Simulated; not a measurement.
# CsBa3Cd2As4, r2SCAN: a self-consistent calculation at fixed positions

Program: an electronic-structure code (development build), plane waves with its own PAW datasets. The cell is a crystal's, with a point defect. It was generated, and needn't be a real material.

## Input

Lengths are in Å, energies in eV and positions fractional. Keys for the starting density, mixing and convergence are left out.

```yaml
crystal:
  lattice:
    - [4.592921, 0.155525, -0.050027]
    - [2.001735, -9.163825, -0.073777]
    - [0.087724, -0.045123, -8.534548]
  atoms:
    - { symbol: Cs, position: [0.272364, 0.416958, 0.398382] }
    - { symbol: Ba, position: [0.708627, 0.580554, 0.929819] }
    - { symbol: Ba, position: [0.431545, 0.082346, 0.747901] }
    - { symbol: Ba, position: [0.521599, 0.92873, 0.258225] }
    - { symbol: Cd, position: [0.065282, 0.79788, 0.610781] }
    - { symbol: Cd, position: [0.923262, 0.183462, 0.092325] }
    - { symbol: As, position: [0.101201, 0.859659, 0.942718] }
    - { symbol: As, position: [0.897267, 0.120588, 0.440455] }
    - { symbol: As, position: [0.333943, 0.332572, 0.00389] }
    - { symbol: As, position: [0.657319, 0.653697, 0.4839] }
kpoints:
  mp_grid: { grid: [4, 2, 2], shift: [0.5, 0.0, 0.5] }
magnetization:
  spin_polarized: false
scf:
  occupations: { method: fermi_dirac }
  lower_state_search: "off"
hamiltonian:
  pseudopotentials: { kind: paw }
  xc: r2scan
basis:
  ecutwfc: 500
```

## Result

- Free energy: -59582.1023 eV per cell, -5958.2102 eV per atom (its zero depends on the PAW datasets)
- Energy extrapolated to zero smearing: -59582.0015 eV per cell
- Valence electrons: 139
- k-points at the start of the run: 8
- Spin: not polarised

Electrons near each atom are the smooth valence density's integral over a sphere (radii in Å: Cs 1.40, Ba 1.40, Cd 1.40, As 1.40). The spheres may overlap, only waves up to 11 Å⁻¹ are summed, and the values aren't ionic charges.

| Atom | Electrons |
|---|---|
| Cs 1 | 6.72 |
| Ba 2 | 7.32 |
| Ba 3 | 7.35 |
| Ba 4 | 7.37 |
| Cd 5 | 18.62 |
| Cd 6 | 18.66 |
| As 7 | 13.96 |
| As 8 | 13.94 |
| As 9 | 14.06 |
| As 10 | 13.94 |

Long-wave Fourier components of the smooth valence density, as its integral over the cell times exp(-iG·r), in electrons:

| h k l | d, Å | Re | Im |
|---|---|---|---|
| 0 1 0 | 9.226 | 18.7 | 1.09 |
| 0 0 1 | 8.533 | 2.32 | -1.20 |
| 0 1 1 | 6.301 | -22.8 | -25.3 |
| 0 1 -1 | 6.228 | 23.3 | -25.8 |
| 0 2 0 | 4.613 | -24.7 | -4.78 |
| 1 0 0 | 4.520 | 23.1 | -0.59 |
| 1 1 0 | 4.383 | 22.4 | 1.25 |
| 0 0 2 | 4.266 | 45.8 | -2.78 |
| 0 2 1 | 4.078 | -11.8 | 15.7 |
| 0 2 -1 | 4.038 | 5.51 | 23.4 |
| 1 0 1 | 4.025 | 12.7 | -11.9 |
| 1 0 -1 | 3.964 | -10.9 | -16.9 |
| 1 1 1 | 3.936 | -11.3 | 0.60 |
| 0 1 2 | 3.890 | -11.2 | -9.00 |

This state isn't known to be the ground state.
